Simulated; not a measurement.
# TbPdIn5, r2SCAN: a self-consistent calculation at fixed positions

Program: an electronic-structure code (development build), plane waves with its own PAW datasets. The cell is a known structure type with other elements put in, then strained and with its atoms displaced. It was generated, and needn't be a real material.

## Input

Lengths are in Å, energies in eV and positions fractional. Keys for the starting density, mixing and convergence are left out.

```yaml
crystal:
  lattice:
    - [4.6517, -0.035439, 0.03603]
    - [-0.035439, 4.623275, 0.015975]
    - [0.058251, 0.025827, 7.448945]
  atoms:
    - { symbol: Tb, position: [0.987027, 0.001422, 0.007176] }
    - { symbol: Pd, position: [0.997054, 0.997, 0.449992] }
    - { symbol: In, position: [0.520931, 0.465727, 0.979074] }
    - { symbol: In, position: [0.038086, 0.557262, 0.337085] }
    - { symbol: In, position: [0.51065, 0.042436, 0.333102] }
    - { symbol: In, position: [0.015225, 0.521594, 0.751837] }
    - { symbol: In, position: [0.488976, 0.961716, 0.679509] }
kpoints:
  mp_grid: { grid: [4, 4, 3], shift: [0.0, 0.0, 0.5] }
magnetization:
  spin_polarized: false
scf:
  occupations: { method: methfessel_paxton, width: 0.1157 }
hamiltonian:
  pseudopotentials: { kind: paw }
  xc: r2scan
basis:
  ecutwfc: 500
```

## Result

- Free energy: -44996.9460 eV per cell, -6428.1351 eV per atom (its zero depends on the PAW datasets)
- Energy extrapolated to zero smearing: -44996.9484 eV per cell
- Valence electrons: 102
- k-points at the start of the run: 26
- Spin: not polarised

Electrons near each atom are the smooth valence density's integral over a sphere (radii in Å: Tb 1.40, Pd 1.40, In 1.40). The spheres may overlap, only waves up to 11 Å⁻¹ are summed, and the values aren't ionic charges.

| Atom | Electrons |
|---|---|
| Tb 1 | 16.86 |
| Pd 2 | 17.80 |
| In 3 | 11.55 |
| In 4 | 11.78 |
| In 5 | 11.74 |
| In 6 | 11.57 |
| In 7 | 11.55 |

Long-wave Fourier components of the smooth valence density, as its integral over the cell times exp(-iG·r), in electrons:

| h k l | d, Å | Re | Im |
|---|---|---|---|
| 0 0 1 | 7.448 | -3.86 | -2.28 |
| 1 0 0 | 4.651 | 19.5 | -0.53 |
| 0 1 0 | 4.623 | 20.1 | 2.63 |
| 1 0 1 | 3.973 | -4.54 | -1.76 |
| 0 1 1 | 3.940 | -14.6 | -11.3 |
| 1 0 -1 | 3.917 | -4.74 | 8.08 |
| 0 1 -1 | 3.915 | -10.1 | 3.76 |
| 0 0 2 | 3.724 | 9.72 | 18.0 |
| 1 -1 0 | 3.304 | 0.14 | -3.24 |
| 1 1 0 | 3.254 | 2.74 | 8.67 |
| 1 -1 1 | 3.027 | 15.7 | -5.53 |
| 1 -1 -1 | 3.014 | 20.7 | 3.87 |
| 1 1 1 | 2.999 | 23.9 | -6.91 |
| 1 1 -1 | 2.964 | 11.3 | 4.06 |

This state isn't known to be the ground state.
